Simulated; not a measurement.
# K2Zn2As2, a composed functional: a self-consistent calculation at fixed positions

Program: an electronic-structure code (development build), plane waves with its own PAW datasets. The cell is a slab in vacuum. It was generated, and needn't be a real material.

## Input

Lengths are in Å, energies in eV and positions fractional. Keys for the starting density, mixing and convergence are left out.

```yaml
crystal:
  lattice:
    - [10.350065, 0.0, 0.0]
    - [-0.001709, 4.277715, 0.0]
    - [0.0, 0.0, 19.69834323]
  atoms:
    - { symbol: K, position: [0.991225, 0.911568, 0.43150837] }
    - { symbol: K, position: [0.512739, 0.911895, 0.43442347] }
    - { symbol: Zn, position: [0.744031, 0.953844, 0.55353743] }
    - { symbol: Zn, position: [0.255787, 0.408252, 0.47591526] }
    - { symbol: As, position: [0.244739, 0.866234, 0.56849163] }
    - { symbol: As, position: [0.740834, 0.371777, 0.49245824] }
kpoints:
  mp_grid: { grid: [2, 4, 1], shift: [0.0, 0.0, 0.0] }
magnetization:
  spin_polarized: false
scf:
  occupations: { method: fermi_dirac }
  lower_state_search: "off"
hamiltonian:
  pseudopotentials: { kind: paw }
  xc: { exchange: { slater: 0.29, rpw86: 0.71 }, correlation: pbe }
efield:
  axis: 3
  dipole_correction: true
basis:
  ecutwfc: 420
```

## Result

- Free energy: -19369.7166 eV per cell, -3228.2861 eV per atom (its zero depends on the PAW datasets)
- Energy extrapolated to zero smearing: -19369.6401 eV per cell
- Valence electrons: 72
- k-points at the start of the run: 6
- Spin: not polarised

Electrons near each atom are the smooth valence density's integral over a sphere (radii in Å: K 1.40, Zn 1.40, As 1.40). The spheres may overlap, only waves up to 11 Å⁻¹ are summed, and the values aren't ionic charges.

| Atom | Electrons |
|---|---|
| K 1 | 7.80 |
| K 2 | 7.81 |
| Zn 3 | 11.20 |
| Zn 4 | 10.95 |
| As 5 | 13.59 |
| As 6 | 14.09 |

Long-wave Fourier components of the smooth valence density, as its integral over the cell times exp(-iG·r), in electrons:

| h k l | d, Å | Re | Im |
|---|---|---|---|
| 0 0 1 | 19.698 | -67.5 | 0.56 |
| 1 0 0 | 10.350 | -1.21 | 1.05 |
| 0 0 2 | 9.849 | 55.1 | -0.95 |
| 1 0 1 | 9.162 | 2.89 | -1.74 |
| 1 0 -1 | 9.162 | -0.35 | -1.79 |
| 1 0 2 | 7.135 | -3.83 | 3.53 |
| 1 0 -2 | 7.135 | 1.00 | 3.73 |
| 0 0 3 | 6.566 | -38.0 | 0.95 |
| 1 0 3 | 5.545 | 3.44 | -5.71 |
| 1 0 -3 | 5.545 | -0.32 | -6.19 |
| 2 0 0 | 5.175 | -32.7 | -2.70 |
| 2 0 1 | 5.005 | 32.2 | -9.33 |
| 2 0 -1 | 5.005 | 31.2 | 14.4 |
| 0 0 4 | 4.925 | 20.1 | -0.39 |

This state isn't known to be the ground state.
